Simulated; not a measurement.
# As2K6, PBE: a self-consistent calculation at fixed positions

Program: an electronic-structure code (development build), plane waves with its own PAW datasets. The cell is a known structure type with other elements put in, then strained and with its atoms displaced. It was generated, and needn't be a real material.

## Input

Lengths are in Å, energies in eV and positions fractional. Keys for the starting density, mixing and convergence are left out.

```yaml
crystal:
  lattice:
    - [3.10975, 5.070911, 0.078364]
    - [-2.806379, 4.895759, -0.03327]
    - [0.197138, 0.045976, 10.1441]
  atoms:
    - { symbol: As, position: [0.278995, 0.406076, 0.299925] }
    - { symbol: As, position: [0.752969, 0.627753, 0.751298] }
    - { symbol: K, position: [0.450574, 0.248344, 0.574334] }
    - { symbol: K, position: [0.647029, 0.650931, 0.088803] }
    - { symbol: K, position: [0.279983, 0.363859, 0.957514] }
    - { symbol: K, position: [0.549796, 0.675631, 0.38919] }
    - { symbol: K, position: [0.023135, 0.965804, 0.255138] }
    - { symbol: K, position: [0.983735, 0.040239, 0.771475] }
kpoints:
  mp_grid: { grid: [4, 4, 2], shift: [0.0, 0.5, 0.5] }
magnetization:
  spin_polarized: false
scf:
  occupations: { method: fermi_dirac }
  lower_state_search: "off"
hamiltonian:
  pseudopotentials: { kind: paw }
  xc: pbe
basis:
  ecutwfc: 420
```

## Result

- Free energy: -18939.8179 eV per cell, -2367.4772 eV per atom (its zero depends on the PAW datasets)
- Energy extrapolated to zero smearing: -18939.8073 eV per cell
- Valence electrons: 84
- k-points at the start of the run: 16
- Spin: not polarised

Electrons near each atom are the smooth valence density's integral over a sphere (radii in Å: As 1.40, K 1.40). The spheres may overlap, only waves up to 11 Å⁻¹ are summed, and the values aren't ionic charges.

| Atom | Electrons |
|---|---|
| As 1 | 13.99 |
| As 2 | 13.86 |
| K 3 | 7.86 |
| K 4 | 7.85 |
| K 5 | 7.84 |
| K 6 | 7.91 |
| K 7 | 7.91 |
| K 8 | 7.89 |

Long-wave Fourier components of the smooth valence density, as its integral over the cell times exp(-iG·r), in electrons:

| h k l | d, Å | Re | Im |
|---|---|---|---|
| 0 0 1 | 10.138 | -2.29 | -3.12 |
| 1 0 0 | 5.217 | -7.24 | -1.40 |
| 0 0 2 | 5.069 | -23.3 | 8.86 |
| 1 1 0 | 4.977 | -8.59 | 1.18 |
| 0 1 0 | 4.950 | -18.2 | 1.49 |
| 1 0 1 | 4.711 | -12.3 | 8.03 |
| 1 0 -1 | 4.570 | 26.7 | -2.88 |
| 0 1 -1 | 4.498 | 0.42 | -0.90 |
| 1 1 1 | 4.480 | 6.97 | -10.9 |
| 1 1 -1 | 4.454 | -11.7 | 1.44 |
| 0 1 1 | 4.400 | -3.24 | 6.98 |
| 1 0 2 | 3.705 | -6.70 | -3.28 |
| 0 1 -2 | 3.592 | -1.47 | -1.79 |
| 1 0 -2 | 3.570 | -26.5 | -7.83 |

This state isn't known to be the ground state.
